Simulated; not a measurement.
# Mo2As2O10, RPBE: a self-consistent calculation at fixed positions

Program: an electronic-structure code (development build), plane waves with its own PAW datasets. The cell is a known structure type with other elements put in, at an estimated volume. It was generated, and needn't be a real material.

## Input

Lengths are in Å, energies in eV and positions fractional. Keys for the starting density, mixing and convergence are left out.

```yaml
crystal:
  lattice:
    - [3.798791, 3.700521, 0.0]
    - [3.798791, -3.700521, 0.0]
    - [3.550371, 0.0, -6.581205]
  atoms:
    - { symbol: Mo, position: [0.7413, 0.2587, 0.5] }
    - { symbol: Mo, position: [0.2587, 0.7413, 0.0] }
    - { symbol: As, position: [0.84884, 0.61936, 0.7769] }
    - { symbol: As, position: [0.61936, 0.84884, 0.2769] }
    - { symbol: O, position: [0.06938, 0.41242, 0.2719] }
    - { symbol: O, position: [0.41242, 0.06938, 0.7719] }
    - { symbol: O, position: [0.91114, 0.87586, 0.5856] }
    - { symbol: O, position: [0.87586, 0.91114, 0.0856] }
    - { symbol: O, position: [0.09466, 0.54734, 0.8585] }
    - { symbol: O, position: [0.54734, 0.09466, 0.3585] }
    - { symbol: O, position: [0.7976, 0.3784, 0.72023] }
    - { symbol: O, position: [0.3784, 0.7976, 0.22023] }
    - { symbol: O, position: [0.5537, 0.5449, 0.9492] }
    - { symbol: O, position: [0.5449, 0.5537, 0.4492] }
kpoints:
  mp_grid: { grid: [4, 4, 3], shift: [0.5, 0.5, 0.5] }
magnetization:
  spin_polarized: false
scf:
  occupations: { method: fermi_dirac }
  lower_state_search: "off"
hamiltonian:
  pseudopotentials: { kind: paw }
  xc: rpbe
basis:
  ecutwfc: 420
```

## Result

- Free energy: -25331.6926 eV per cell, -1809.4066 eV per atom (its zero depends on the PAW datasets)
- Energy extrapolated to zero smearing: -25331.5419 eV per cell
- Valence electrons: 118
- k-points at the start of the run: 16
- Spin: not polarised

Electrons near each atom are the smooth valence density's integral over a sphere (radii in Å: Mo 1.40, As 1.40, O 0.95). The spheres may overlap, only waves up to 11 Å⁻¹ are summed, and the values aren't ionic charges.

| Atom | Electrons |
|---|---|
| Mo 1 | 12.96 |
| Mo 2 | 12.96 |
| As 3 | 18.82 |
| As 4 | 18.82 |
| O 5 | 5.61 |
| O 6 | 5.61 |
| O 7 | 5.97 |
| O 8 | 5.97 |
| O 9 | 5.88 |
| O 10 | 5.88 |
| O 11 | 6.04 |
| O 12 | 6.04 |
| O 13 | 5.98 |
| O 14 | 5.98 |

Long-wave Fourier components of the smooth valence density, as its integral over the cell times exp(-iG·r), in electrons:

| h k l | d, Å | Re | Im |
|---|---|---|---|
| 0 1 0 | 4.962 | -7.55 | 23.2 |
| 1 0 0 | 4.962 | -7.55 | 23.2 |
| 0 1 1 | 4.872 | -0.01 | 4.52 |
| 1 0 1 | 4.872 | 0.01 | -4.52 |
| 1 -1 0 | 3.700 | -19.1 | 0.00 |
| 0 1 -1 | 3.424 | -10.3 | 36.9 |
| 1 0 -1 | 3.424 | 10.3 | -36.9 |
| 1 1 0 | 3.343 | -5.07 | -2.72 |
| 0 1 2 | 3.337 | -0.05 | -18.4 |
| 1 0 2 | 3.337 | -0.05 | -18.4 |
| 0 0 2 | 3.291 | -11.0 | 12.4 |
| 1 1 2 | 3.236 | 50.9 | -2.62 |
| 1 -1 -1 | 3.226 | -31.1 | 1.25 |
| 1 -1 1 | 3.226 | 31.1 | 1.25 |

This state isn't known to be the ground state.
